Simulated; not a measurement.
# Au2YbSi2, PBE +U: a self-consistent calculation at fixed positions

Program: an electronic-structure code (development build), plane waves with its own PAW datasets. The cell is strained, with displaced atoms. It was generated, and needn't be a real material.

## Input

Lengths are in Å, energies in eV and positions fractional. Keys for the starting density, mixing and convergence are left out.

```yaml
crystal:
  lattice:
    - [0.011503, 4.356367, -0.008628]
    - [4.351739, 0.011503, -0.000176]
    - [2.181827, 2.194048, -5.095455]
  atoms:
    - { symbol: Au, position: [0.741143, 0.316004, 0.457185] }
    - { symbol: Au, position: [0.323093, 0.767195, 0.472796] }
    - { symbol: Yb, position: [0.052238, 0.914459, 0.023584] }
    - { symbol: Si, position: [0.451098, 0.340966, 0.212717] }
    - { symbol: Si, position: [0.567868, 0.638732, 0.81311] }
kpoints:
  mp_grid: { grid: [5, 5, 4], shift: [0.5, 0.5, 0.5] }
magnetization:
  spin_polarized: true
scf:
  occupations: { method: fermi_dirac }
hamiltonian:
  pseudopotentials: { kind: paw }
  xc: pbe
  hubbard:
    projectors: all-electron-ortho-atomic
    sites: [{ species: Yb, l: f, u_eff: 3.6 }]
basis:
  ecutwfc: 420
```

## Result

- Free energy: -41365.5926 eV per cell, -8273.1185 eV per atom (its zero depends on the PAW datasets)
- Energy extrapolated to zero smearing: -41365.5617 eV per cell
- Valence electrons: 70
- k-points at the start of the run: 50
- Spin: collinear, with every site's spin moment under 0.01 μB

Electrons near each atom are the smooth valence density's integral over a sphere (radii in Å: Au 1.40, Yb 1.40, Si 1.40). The spheres may overlap, only waves up to 11 Å⁻¹ are summed, and the values aren't ionic charges.

| Atom | Electrons |
|---|---|
| Au 1 | 18.06 |
| Au 2 | 18.03 |
| Yb 3 | 22.16 |
| Si 4 | 4.01 |
| Si 5 | 3.56 |

Eigenvalues of the Hubbard occupation matrices (spin up; spin down):

- Yb 3 4f: 0.98 0.98 0.98 0.99 0.99 0.99 1.00; 0.98 0.98 0.98 0.99 0.99 0.99 1.00

Long-wave Fourier components of the smooth valence density, as its integral over the cell times exp(-iG·r), in electrons:

| h k l | d, Å | Re | Im |
|---|---|---|---|
| 0 0 1 | 5.091 | -8.94 | -10.1 |
| 1 0 1 | 4.011 | 23.0 | -8.24 |
| 0 1 1 | 4.002 | 16.7 | 7.18 |
| 0 1 0 | 4.002 | 9.71 | 10.8 |
| 1 0 0 | 3.999 | 7.14 | -4.45 |
| 1 1 1 | 3.087 | -3.96 | 6.57 |
| 1 -1 0 | 3.071 | -9.15 | -14.3 |
| 1 0 2 | 2.683 | 5.99 | -10.9 |
| 0 1 2 | 2.676 | 13.7 | 3.47 |
| 0 1 -1 | 2.676 | 16.3 | 7.87 |
| 1 0 -1 | 2.672 | 18.9 | -4.52 |
| 1 1 2 | 2.643 | 35.9 | -1.84 |
| 1 1 0 | 2.636 | 33.5 | -6.01 |
| 1 -1 1 | 2.633 | 25.3 | -7.69 |

This state isn't known to be the ground state.
